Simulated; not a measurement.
# H6AuO2, r2SCAN: a self-consistent calculation at fixed positions

Program: an electronic-structure code (development build), plane waves with its own PAW datasets. The cell is a slab in vacuum. It was generated, and needn't be a real material.

## Input

Lengths are in Å, energies in eV and positions fractional. Keys for the starting density, mixing and convergence are left out.

```yaml
crystal:
  lattice:
    - [4.475323, 0.0, 0.0]
    - [-0.796216, 5.481596, 0.0]
    - [0.0, 0.0, 11.899354]
  atoms:
    - { symbol: H, position: [0.108201, 0.734239, 0.237709] }
    - { symbol: H, position: [0.749083, 0.952874, 0.171262] }
    - { symbol: Au, position: [0.977986, 0.112741, 0.04975] }
    - { symbol: H, position: [0.882082, 0.36362, 0.090923] }
    - { symbol: H, position: [0.080675, 0.84889, 0.042915] }
    - { symbol: O, position: [0.418486, 0.616388, 0.100372] }
    - { symbol: O, position: [0.538415, 0.589598, 0.02064] }
    - { symbol: H, position: [0.573577, 0.524488, 0.260936] }
    - { symbol: H, position: [0.278563, 0.176668, 0.15151] }
kpoints:
  mp_grid: { grid: [4, 4, 1], shift: [0.5, 0.5, 0.0] }
magnetization:
  spin_polarized: false
scf:
  occupations: { method: cold, width: 0.0129 }
  lower_state_search: "off"
hamiltonian:
  pseudopotentials: { kind: paw }
  xc: r2scan
basis:
  ecutwfc: 500
```

## Result

- Free energy: -14379.1030 eV per cell, -1597.6781 eV per atom (its zero depends on the PAW datasets)
- Energy extrapolated to zero smearing: -14379.1028 eV per cell
- Valence electrons: 37
- k-points at the start of the run: 8
- Spin: not polarised

Electrons near each atom are the smooth valence density's integral over a sphere (radii in Å: H 0.66, Au 1.40, O 0.95). The spheres may overlap, only waves up to 11 Å⁻¹ are summed, and the values aren't ionic charges.

| Atom | Electrons |
|---|---|
| H 1 | 0.42 |
| H 2 | 0.47 |
| Au 3 | 18.03 |
| H 4 | 0.70 |
| H 5 | 0.69 |
| O 6 | 6.24 |
| O 7 | 6.28 |
| H 8 | 0.41 |
| H 9 | 0.50 |

Long-wave Fourier components of the smooth valence density, as its integral over the cell times exp(-iG·r), in electrons:

| h k l | d, Å | Re | Im |
|---|---|---|---|
| 0 0 1 | 11.899 | 30.7 | -14.3 |
| 0 0 2 | 5.950 | 19.0 | -19.1 |
| 0 1 0 | 5.482 | 3.87 | -3.46 |
| 0 1 1 | 4.979 | 4.01 | -4.87 |
| 0 1 -1 | 4.979 | 4.71 | -3.47 |
| 1 0 0 | 4.429 | 6.66 | 0.83 |
| 1 0 1 | 4.151 | 6.08 | -0.60 |
| 1 0 -1 | 4.151 | 7.17 | 2.75 |
| 0 1 2 | 4.031 | 1.85 | -7.02 |
| 0 1 -2 | 4.031 | 6.49 | -1.81 |
| 0 0 3 | 3.966 | 10.3 | -18.0 |
| 1 -1 0 | 3.716 | 15.2 | 14.9 |
| 1 0 2 | 3.553 | 5.23 | -1.94 |
| 1 0 -2 | 3.553 | 6.66 | 5.42 |

This state isn't known to be the ground state.
